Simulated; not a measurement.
# Ti2Cl2O2, r2SCAN: a self-consistent calculation at fixed positions

Program: an electronic-structure code (development build), plane waves with its own PAW datasets. The cell matches entry 1538554 of the Crystallography Open Database, at 1.032 times its volume per atom.

## Input

Lengths are in Å, energies in eV and positions fractional. Keys for the starting density, mixing and convergence are left out.

```yaml
crystal:
  lattice:
    - [3.83041475, 0.0, 0.0]
    - [0.0, 3.4160427, 0.0]
    - [0.0, 0.0, 8.11562808]
  atoms:
    - { symbol: Ti, position: [0.0, 0.5, 0.122] }
    - { symbol: Ti, position: [0.5, 0.0, 0.878] }
    - { symbol: Cl, position: [0.0, 0.0, 0.32] }
    - { symbol: Cl, position: [0.5, 0.5, 0.68] }
    - { symbol: O, position: [0.0, 0.0, 0.935] }
    - { symbol: O, position: [0.5, 0.5, 0.065] }
kpoints:
  mp_grid: { grid: [5, 5, 3], shift: [0.5, 0.5, 0.5] }
magnetization:
  spin_polarized: true
scf:
  occupations: { method: fermi_dirac }
hamiltonian:
  pseudopotentials: { kind: paw }
  xc: r2scan
basis:
  ecutwfc: 500
```

## Result

- Free energy: -8323.3202 eV per cell, -1387.2200 eV per atom (its zero depends on the PAW datasets)
- Energy extrapolated to zero smearing: -8323.2953 eV per cell
- Valence electrons: 50
- k-points at the start of the run: 18
- Spin: collinear
- Total spin moment of the cell: about 2.0 μB

Electrons near each atom are the smooth valence density's integral over a sphere (radii in Å: Ti 1.40, Cl 1.28, O 0.95). The spheres may overlap, only waves up to 11 Å⁻¹ are summed, and the values aren't ionic charges. The spin moments are the program's own, from other spheres that don't overlap.

| Atom | Electrons | Spin moment, μB |
|---|---|---|
| Ti 1 | 11.24 | 0.69 |
| Ti 2 | 11.24 | 0.69 |
| Cl 3 | 6.32 | 0.01 |
| Cl 4 | 6.32 | 0.01 |
| O 5 | 5.77 | -0.02 |
| O 6 | 5.77 | -0.02 |

Long-wave Fourier components of the smooth valence density, as its integral over the cell times exp(-iG·r), in electrons:

| h k l | d, Å | Re | Im |
|---|---|---|---|
| 0 0 1 | 8.116 | 20.9 | 0.00 |
| 0 0 2 | 4.058 | 1.58 | 0.00 |
| 1 0 1 | 3.464 | 0.00 | -14.8 |
| 1 0 -1 | 3.464 | 0.00 | 14.8 |
| 0 1 1 | 3.148 | 0.00 | 7.17 |
| 0 1 -1 | 3.148 | 0.00 | -7.17 |
| 1 0 2 | 2.785 | 0.00 | -2.66 |
| 1 0 -2 | 2.785 | 0.00 | 2.66 |
| 0 0 3 | 2.705 | -0.27 | 0.00 |
| 0 1 2 | 2.613 | 0.00 | 23.0 |
| 0 1 -2 | 2.613 | 0.00 | -23.0 |
| 1 1 0 | 2.550 | 0.69 | 0.00 |
| 1 -1 0 | 2.550 | 0.69 | 0.00 |
| 1 1 1 | 2.432 | -3.67 | 0.00 |

This state isn't known to be the ground state.
